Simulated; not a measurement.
# Re4Ag4O15, a composed functional: a self-consistent calculation at fixed positions

Program: an electronic-structure code (development build), plane waves with its own PAW datasets. The cell is a crystal's, with a point defect. It was generated, and needn't be a real material.

## Input

Lengths are in Å, energies in eV and positions fractional. Keys for the starting density, mixing and convergence are left out.

```yaml
crystal:
  lattice:
    - [-2.706426, 2.617087, 5.922712]
    - [5.447438, 0.067528, -0.015007]
    - [2.841483, 8.150562, -5.997533]
  atoms:
    - { symbol: Re, position: [0.324664, 0.124119, 0.065668] }
    - { symbol: Re, position: [0.821561, 0.143016, 0.560587] }
    - { symbol: Re, position: [0.187438, 0.879609, 0.442496] }
    - { symbol: Re, position: [0.690008, 0.871658, 0.936828] }
    - { symbol: Ag, position: [0.438858, 0.369381, 0.68412] }
    - { symbol: Ag, position: [0.930387, 0.368789, 0.183587] }
    - { symbol: Ag, position: [0.058027, 0.622021, 0.808151] }
    - { symbol: Ag, position: [0.556556, 0.622721, 0.311773] }
    - { symbol: O, position: [0.25959, 0.282106, 0.166978] }
    - { symbol: O, position: [0.764787, 0.290015, 0.672646] }
    - { symbol: O, position: [0.176491, 0.649318, 0.599156] }
    - { symbol: O, position: [0.667462, 0.640409, 0.093362] }
    - { symbol: O, position: [0.114491, 0.811007, 0.037084] }
    - { symbol: O, position: [0.611156, 0.814801, 0.538805] }
    - { symbol: O, position: [0.442911, 0.919171, 0.863916] }
    - { symbol: O, position: [0.945275, 0.915588, 0.363479] }
    - { symbol: O, position: [0.242378, 0.729811, 0.32852] }
    - { symbol: O, position: [0.735754, 0.731345, 0.830274] }
    - { symbol: O, position: [0.326835, 0.348509, 0.909076] }
    - { symbol: O, position: [0.823257, 0.350238, 0.404703] }
    - { symbol: O, position: [0.378598, 0.189081, 0.463658] }
    - { symbol: O, position: [0.881923, 0.195912, 0.963174] }
    - { symbol: O, position: [0.557185, 0.07765, 0.134995] }
kpoints:
  mp_grid: { grid: [3, 4, 2], shift: [0.0, 0.5, 0.5] }
magnetization:
  spin_polarized: false
scf:
  occupations: { method: gaussian, width: 0.073 }
  lower_state_search: "off"
hamiltonian:
  pseudopotentials: { kind: paw }
  xc: { exchange: rpw86, correlation: pbe }
basis:
  ecutwfc: 420
```

## Result

- Free energy: -82905.1727 eV per cell, -3604.5727 eV per atom (its zero depends on the PAW datasets)
- Energy extrapolated to zero smearing: -82905.1727 eV per cell
- Valence electrons: 226
- k-points at the start of the run: 12
- Spin: not polarised

Electrons near each atom are the smooth valence density's integral over a sphere (radii in Å: Re 1.40, Ag 1.40, O 0.95). The spheres may overlap, only waves up to 11 Å⁻¹ are summed, and the values aren't ionic charges.

| Atom | Electrons |
|---|---|
| Re 1 | 15.42 |
| Re 2 | 14.52 |
| Re 3 | 15.32 |
| Re 4 | 15.38 |
| Ag 5 | 17.72 |
| Ag 6 | 17.73 |
| Ag 7 | 17.73 |
| Ag 8 | 17.73 |
| O 9 | 5.68 |
| O 10 | 5.65 |
| O 11 | 5.70 |
| O 12 | 5.70 |
| O 13 | 5.66 |
| O 14 | 5.60 |
| O 15 | 5.71 |
| O 16 | 5.76 |
| O 17 | 5.64 |
| O 18 | 5.81 |
| O 19 | 5.72 |
| O 20 | 5.75 |
| O 21 | 5.74 |
| O 22 | 5.67 |
| O 23 | 5.86 |

Long-wave Fourier components of the smooth valence density, as the integral over the cell of the density times exp(-iG·r), in electrons:

| h k l | d, Å | Re | Im |
|---|---|---|---|
| 0 0 1 | 9.854 | 3.65 | -3.96 |
| 1 0 0 | 6.333 | -6.09 | 2.45 |
| 1 0 -1 | 5.933 | 3.14 | 2.74 |
| 1 -1 -1 | 4.960 | 2.29 | 6.00 |
| 0 1 0 | 4.940 | -8.20 | 0.50 |
| 0 0 2 | 4.927 | 0.89 | 2.51 |
| 1 0 1 | 4.876 | 1.77 | -1.32 |
| 0 1 1 | 4.797 | 0.80 | -5.30 |
| 1 -1 0 | 4.714 | -6.73 | -2.12 |
| 1 0 -2 | 4.365 | -0.47 | -5.29 |
| 1 -1 -2 | 4.192 | 3.38 | -7.05 |
| 0 1 -1 | 4.114 | 5.24 | 2.89 |
| 0 1 2 | 3.877 | 0.03 | 3.90 |
| 1 -1 1 | 3.781 | 4.16 | -3.11 |

This state isn't known to be the ground state.
